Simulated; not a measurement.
# Cs2RhNiBr6, PBE: a self-consistent calculation at fixed positions

Program: an electronic-structure code (development build), plane waves with its own PAW datasets. The cell is a crystal's, with a point defect. It was generated, and needn't be a real material.

## Input

Lengths are in Å, energies in eV and positions fractional. Keys for the starting density, mixing and convergence are left out.

```yaml
crystal:
  lattice:
    - [7.206801, -0.014135, 0.073748]
    - [-3.615641, 6.5492, 0.150465]
    - [0.061552, 0.180547, 6.06613]
  atoms:
    - { symbol: Cs, position: [0.330751, 0.670393, 0.73415] }
    - { symbol: Cs, position: [0.679155, 0.347643, 0.24819] }
    - { symbol: Rh, position: [0.999055, 0.99778, 0.998209] }
    - { symbol: Ni, position: [0.998266, 0.014736, 0.485049] }
    - { symbol: Br, position: [0.163106, 0.333614, 0.238264] }
    - { symbol: Br, position: [0.821311, 0.145593, 0.74581] }
    - { symbol: Br, position: [0.668649, 0.831412, 0.253568] }
    - { symbol: Br, position: [0.853594, 0.68869, 0.7434] }
    - { symbol: Br, position: [0.16674, 0.849564, 0.2571] }
    - { symbol: Br, position: [0.310595, 0.172478, 0.754302] }
kpoints:
  mp_grid: { grid: [3, 3, 3], shift: [0.5, 0.0, 0.0] }
magnetization:
  spin_polarized: false
scf:
  occupations: { method: fermi_dirac }
  lower_state_search: "off"
hamiltonian:
  pseudopotentials: { kind: paw }
  xc: pbe
basis:
  ecutwfc: 420
```

## Result

- Free energy: -40291.6995 eV per cell, -4029.1700 eV per atom (its zero depends on the PAW datasets)
- Energy extrapolated to zero smearing: -40291.5646 eV per cell
- Valence electrons: 95
- k-points at the start of the run: 14
- Spin: not polarised

Electrons near each atom are the smooth valence density's integral over a sphere (radii in Å: Cs 1.40, Rh 1.40, Ni 1.38, Br 1.40). The spheres may overlap, only waves up to 11 Å⁻¹ are summed, and the values aren't ionic charges.

| Atom | Electrons |
|---|---|
| Cs 1 | 6.69 |
| Cs 2 | 6.69 |
| Rh 3 | 16.19 |
| Ni 4 | 17.40 |
| Br 5 | 6.11 |
| Br 6 | 6.13 |
| Br 7 | 6.13 |
| Br 8 | 6.11 |
| Br 9 | 6.13 |
| Br 10 | 6.18 |

Long-wave Fourier components of the smooth valence density, as its integral over the cell times exp(-iG·r), in electrons:

| h k l | d, Å | Re | Im |
|---|---|---|---|
| 0 1 0 | 6.534 | 32.1 | -0.52 |
| 1 -1 0 | 6.322 | 32.3 | 1.95 |
| 1 0 0 | 6.297 | 32.5 | 0.00 |
| 0 0 1 | 6.058 | -2.31 | -1.41 |
| 0 1 1 | 4.577 | -3.73 | 0.17 |
| 1 0 1 | 4.470 | -0.19 | -1.10 |
| 1 -1 -1 | 4.396 | 0.00 | -0.86 |
| 1 -1 1 | 4.352 | -3.02 | -2.82 |
| 0 1 -1 | 4.318 | -0.54 | 0.60 |
| 1 0 -1 | 4.268 | -3.63 | 0.76 |
| 1 -2 0 | 3.735 | 27.4 | 3.25 |
| 1 1 0 | 3.720 | 27.5 | -0.77 |
| 2 -1 0 | 3.603 | 27.2 | -0.18 |
| 0 2 0 | 3.267 | 12.7 | -1.32 |

This state isn't known to be the ground state.
